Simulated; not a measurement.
# Ga2ZnBe6, a composed functional: a self-consistent calculation at fixed positions

Program: an electronic-structure code (development build), plane waves with its own PAW datasets. The cell is a known structure type with other elements put in, at an estimated volume. It was generated, and needn't be a real material.

## Input

Lengths are in Å, energies in eV and positions fractional. Keys for the starting density, mixing and convergence are left out.

```yaml
crystal:
  lattice:
    - [0.0, 4.397243, 0.0]
    - [4.047926, -2.198622, 0.0]
    - [1.050693, 0.0, -7.410351]
  atoms:
    - { symbol: Ga, position: [0.14474, 0.28948, 0.75097] }
    - { symbol: Ga, position: [0.85526, 0.71052, 0.24903] }
    - { symbol: Zn, position: [0.0, 0.0, 0.0] }
    - { symbol: Be, position: [0.4703, 0.9406, 0.7247] }
    - { symbol: Be, position: [0.5297, 0.0594, 0.2753] }
    - { symbol: Be, position: [0.2926, 0.5852, 0.0705] }
    - { symbol: Be, position: [0.7074, 0.4148, 0.9295] }
    - { symbol: Be, position: [0.1736, 0.3472, 0.4092] }
    - { symbol: Be, position: [0.8264, 0.6528, 0.5908] }
kpoints:
  mp_grid: { grid: [5, 5, 3], shift: [0.0, 0.0, 0.5] }
magnetization:
  spin_polarized: false
scf:
  occupations: { method: fermi_dirac }
  lower_state_search: "off"
hamiltonian:
  pseudopotentials: { kind: paw }
  xc: { exchange: r2scan, correlation: pbesol }
basis:
  ecutwfc: 500
```

## Result

- Free energy: -11475.7391 eV per cell, -1275.0821 eV per atom (its zero depends on the PAW datasets)
- Energy extrapolated to zero smearing: -11475.6918 eV per cell
- Valence electrons: 50
- k-points at the start of the run: 24
- Spin: not polarised

Electrons near each atom are the smooth valence density's integral over a sphere (radii in Å: Ga 1.40, Zn 1.40, Be 1.31). The spheres may overlap, only waves up to 11 Å⁻¹ are summed, and the values aren't ionic charges.

| Atom | Electrons |
|---|---|
| Ga 1 | 12.36 |
| Ga 2 | 12.36 |
| Zn 3 | 11.96 |
| Be 4 | 1.40 |
| Be 5 | 1.40 |
| Be 6 | 1.53 |
| Be 7 | 1.53 |
| Be 8 | 1.35 |
| Be 9 | 1.35 |

Long-wave Fourier components of the smooth valence density, as its integral over the cell times exp(-iG·r), in electrons:

| h k l | d, Å | Re | Im |
|---|---|---|---|
| 0 0 1 | 7.410 | 11.0 | 0.00 |
| 0 1 0 | 4.008 | 3.58 | 0.00 |
| 1 0 0 | 3.855 | 20.8 | 0.00 |
| 1 -1 0 | 3.855 | 20.8 | 0.00 |
| 0 1 1 | 3.753 | 27.3 | 0.00 |
| 0 0 2 | 3.705 | -10.7 | 0.00 |
| 1 -1 -1 | 3.519 | 23.0 | 0.00 |
| 1 0 1 | 3.519 | 23.0 | 0.00 |
| 0 1 -1 | 3.335 | -9.60 | 0.00 |
| 1 0 -1 | 3.329 | -5.89 | 0.00 |
| 1 -1 1 | 3.329 | -5.89 | 0.00 |
| 0 1 2 | 2.934 | 12.6 | 0.00 |
| 1 0 2 | 2.766 | -1.83 | 0.00 |
| 1 -1 -2 | 2.766 | -1.83 | 0.00 |

This state isn't known to be the ground state.
